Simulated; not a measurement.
# Zn2Si2Yb2, r2SCAN: a self-consistent calculation at fixed positions

Program: an electronic-structure code (development build), plane waves with its own PAW datasets. The cell is a known structure type with other elements put in, then strained and with its atoms displaced. It was generated, and needn't be a real material.

## Input

Lengths are in Å, energies in eV and positions fractional. Keys for the starting density, mixing and convergence are left out.

```yaml
crystal:
  lattice:
    - [2.018227, 3.488057, -0.005941]
    - [-2.022882, 3.490745, -0.002348]
    - [-0.007197, -0.009585, 8.178862]
  atoms:
    - { symbol: Zn, position: [0.332666, 0.33981, 0.251329] }
    - { symbol: Zn, position: [0.711319, 0.660741, 0.755626] }
    - { symbol: Si, position: [0.329553, 0.330925, 0.756479] }
    - { symbol: Si, position: [0.67675, 0.648991, 0.243988] }
    - { symbol: Yb, position: [0.008399, 0.976598, 0.016931] }
    - { symbol: Yb, position: [0.975253, 0.057816, 0.500694] }
kpoints:
  mp_grid: { grid: [5, 5, 3], shift: [0.0, 0.0, 0.0] }
magnetization:
  spin_polarized: false
scf:
  occupations: { method: fermi_dirac }
  lower_state_search: standard
hamiltonian:
  pseudopotentials: { kind: paw }
  xc: r2scan
basis:
  ecutwfc: 500
```

## Result

- Free energy: -35544.2117 eV per cell, -5924.0353 eV per atom (its zero depends on the PAW datasets)
- Energy extrapolated to zero smearing: -35544.0709 eV per cell
- Valence electrons: 80
- k-points at the start of the run: 38
- Spin: not polarised

Electrons near each atom are the smooth valence density's integral over a sphere (radii in Å: Zn 1.40, Si 1.40, Yb 1.40). The spheres may overlap, only waves up to 11 Å⁻¹ are summed, and the values aren't ionic charges.

| Atom | Electrons |
|---|---|
| Zn 1 | 11.76 |
| Zn 2 | 11.73 |
| Si 3 | 3.58 |
| Si 4 | 3.61 |
| Yb 5 | 22.05 |
| Yb 6 | 22.02 |

Long-wave Fourier components of the smooth valence density, as its integral over the cell times exp(-iG·r), in electrons:

| h k l | d, Å | Re | Im |
|---|---|---|---|
| 0 0 1 | 8.179 | 0.46 | -2.29 |
| 0 0 2 | 4.089 | 14.1 | -3.36 |
| 0 1 0 | 3.499 | 22.7 | -3.84 |
| 1 0 0 | 3.495 | 27.2 | 2.80 |
| 1 1 0 | 3.489 | 22.9 | -0.58 |
| 0 1 1 | 3.217 | -11.6 | 7.37 |
| 1 0 -1 | 3.217 | 13.8 | -3.66 |
| 0 1 -1 | 3.217 | 12.9 | 10.5 |
| 1 1 -1 | 3.212 | -11.9 | 8.68 |
| 1 0 1 | 3.211 | -13.8 | -2.71 |
| 1 1 1 | 3.207 | 11.9 | 1.01 |
| 0 0 3 | 2.726 | -1.60 | -4.64 |
| 1 0 -2 | 2.660 | 36.8 | 4.29 |
| 0 1 2 | 2.659 | 38.2 | -6.84 |

This state isn't known to be the ground state.
